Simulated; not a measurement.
# Sb2K6, a composed functional: a self-consistent calculation at fixed positions

Program: an electronic-structure code (development build), plane waves with its own PAW datasets. The cell matches entry 1010296 of the Crystallography Open Database, at 1.018 times its volume per atom.

## Input

Lengths are in Å, energies in eV and positions fractional. Keys for the starting density, mixing and convergence are left out.

```yaml
crystal:
  lattice:
    - [3.030937, 5.249734, 0.0]
    - [-3.030937, 5.249734, 0.0]
    - [0.0, 0.0, 10.758442]
  atoms:
    - { symbol: Sb, position: [0.3333, 0.3334, 0.25] }
    - { symbol: Sb, position: [0.6666, 0.6667, 0.75] }
    - { symbol: K, position: [0.0, 0.0, 0.25] }
    - { symbol: K, position: [0.0, 0.0, 0.75] }
    - { symbol: K, position: [0.3333, 0.3334, 0.583] }
    - { symbol: K, position: [0.6666, 0.6667, 0.083] }
    - { symbol: K, position: [0.3333, 0.3334, 0.917] }
    - { symbol: K, position: [0.6667, 0.6667, 0.417] }
kpoints:
  mp_grid: { grid: [2, 2, 1], shift: [0, 0, 0] }
magnetization:
  spin_polarized: false
scf:
  occupations: { method: gaussian, width: 0.0477 }
hamiltonian:
  pseudopotentials: { kind: paw }
  xc:
    exchange: pbe
    correlation: pbe
    exx: { coeff: 0.394, omega: 0.259 }
basis:
  ecutwfc: 420
```

## Result

The hybrid ran on the mesh above. Its free energy and density were then corrected to a 4×4×2 mesh, by adding the change that a PBE run showed between the two meshes.

- Free energy: -22221.2899 eV per cell, -2777.6612 eV per atom (its zero depends on the PAW datasets)
- Valence electrons: 84
- k-points at the start of the run: 4
- Spin: not polarised

Electrons near each atom are the smooth valence density's integral over a sphere (radii in Å: Sb 1.40, K 1.40). The spheres may overlap, only waves up to 11 Å⁻¹ are summed, and the values aren't ionic charges.

| Atom | Electrons |
|---|---|
| Sb 1 | 13.07 |
| Sb 2 | 13.07 |
| K 3 | 7.84 |
| K 4 | 7.84 |
| K 5 | 7.82 |
| K 6 | 7.82 |
| K 7 | 7.82 |
| K 8 | 7.82 |

Long-wave Fourier components of the smooth valence density, as its integral over the cell times exp(-iG·r), in electrons:

| h k l | d, Å | Re | Im |
|---|---|---|---|
| 0 0 2 | 5.379 | -25.7 | 0.00 |
| 0 1 0 | 5.250 | -12.8 | 0.01 |
| 1 0 0 | 5.250 | -12.8 | -0.01 |
| 1 1 0 | 5.250 | -12.8 | 0.00 |
| 0 1 1 | 4.718 | -9.30 | 0.00 |
| 0 1 -1 | 4.718 | 9.30 | 0.00 |
| 1 0 1 | 4.718 | -9.30 | -0.01 |
| 1 0 -1 | 4.718 | 9.29 | 0.00 |
| 1 1 1 | 4.718 | 9.30 | 0.00 |
| 1 1 -1 | 4.718 | -9.30 | 0.00 |
| 0 1 2 | 3.757 | -7.54 | 0.00 |
| 0 1 -2 | 3.757 | -7.54 | 0.00 |
| 1 0 2 | 3.757 | -7.54 | 0.01 |
| 1 0 -2 | 3.757 | -7.54 | 0.00 |

This state isn't known to be the ground state.
